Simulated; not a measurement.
# BaC4O4, r2SCAN: a self-consistent calculation at fixed positions

Program: an electronic-structure code (development build), plane waves with its own PAW datasets. The system is an isolated atom, molecule or cluster in a periodic box.

## Input

Lengths are in Å, energies in eV and positions fractional. Keys for the starting density, mixing and convergence are left out.

```yaml
crystal:
  lattice:
    - [12.294938, 0.0, 0.0]
    - [0.0, 12.294938, 0.0]
    - [0.0, 0.0, 12.294938]
  atoms:
    - { symbol: Ba, position: [0.5, 0.5, 0.5] }
    - { symbol: C, position: [0.627459777, 0.627459777, 0.627459777] }
    - { symbol: O, position: [0.681461905, 0.681461905, 0.681461905] }
    - { symbol: C, position: [0.627459777, 0.372540223, 0.372540223] }
    - { symbol: O, position: [0.681461905, 0.318538095, 0.318538095] }
    - { symbol: C, position: [0.372540223, 0.627459777, 0.372540223] }
    - { symbol: O, position: [0.318538095, 0.681461905, 0.318538095] }
    - { symbol: C, position: [0.372540223, 0.372540223, 0.627459777] }
    - { symbol: O, position: [0.318538095, 0.318538095, 0.681461905] }
kpoints:
  mp_grid: { grid: [1, 1, 1], shift: [0.0, 0.0, 0.0] }
magnetization:
  spin_polarized: false
scf:
  occupations: { method: fermi_dirac }
  lower_state_search: "off"
hamiltonian:
  pseudopotentials: { kind: paw }
  xc: r2scan
basis:
  ecutwfc: 500
```

## Result

- Free energy: -9237.9158 eV per cell, -1026.4351 eV per atom (its zero depends on the PAW datasets)
- Energy extrapolated to zero smearing: -9237.7601 eV per cell
- Valence electrons: 50
- k-points at the start of the run: 1
- Spin: not polarised

Electrons near each atom are the smooth valence density's integral over a sphere (radii in Å: Ba 1.40, C 1.06, O 0.95). The spheres may overlap, only waves up to 11 Å⁻¹ are summed, and the values aren't ionic charges.

| Atom | Electrons |
|---|---|
| Ba 1 | 7.44 |
| C 2 | 4.73 |
| O 3 | 5.98 |
| C 4 | 4.73 |
| O 5 | 5.98 |
| C 6 | 4.73 |
| O 7 | 5.98 |
| C 8 | 4.73 |
| O 9 | 5.98 |

Long-wave Fourier components of the smooth valence density, as its integral over the cell times exp(-iG·r), in electrons:

| h k l | d, Å | Re | Im |
|---|---|---|---|
| 0 0 1 | 12.295 | -29.7 | 0.00 |
| 0 1 0 | 12.295 | -29.7 | 0.00 |
| 1 0 0 | 12.295 | -29.7 | 0.00 |
| 0 1 1 | 8.694 | 19.7 | 0.00 |
| 0 1 -1 | 8.694 | 19.7 | 0.00 |
| 1 0 1 | 8.694 | 19.7 | 0.00 |
| 1 0 -1 | 8.694 | 19.7 | 0.00 |
| 1 1 0 | 8.694 | 19.7 | 0.00 |
| 1 -1 0 | 8.694 | 19.7 | 0.00 |
| 1 1 1 | 7.098 | -14.4 | -22.5 |
| 1 1 -1 | 7.098 | -14.4 | 22.5 |
| 1 -1 1 | 7.098 | -14.4 | 22.5 |
| 1 -1 -1 | 7.098 | -14.4 | -22.5 |
| 0 0 2 | 6.147 | -7.56 | 0.00 |

This state isn't known to be the ground state.
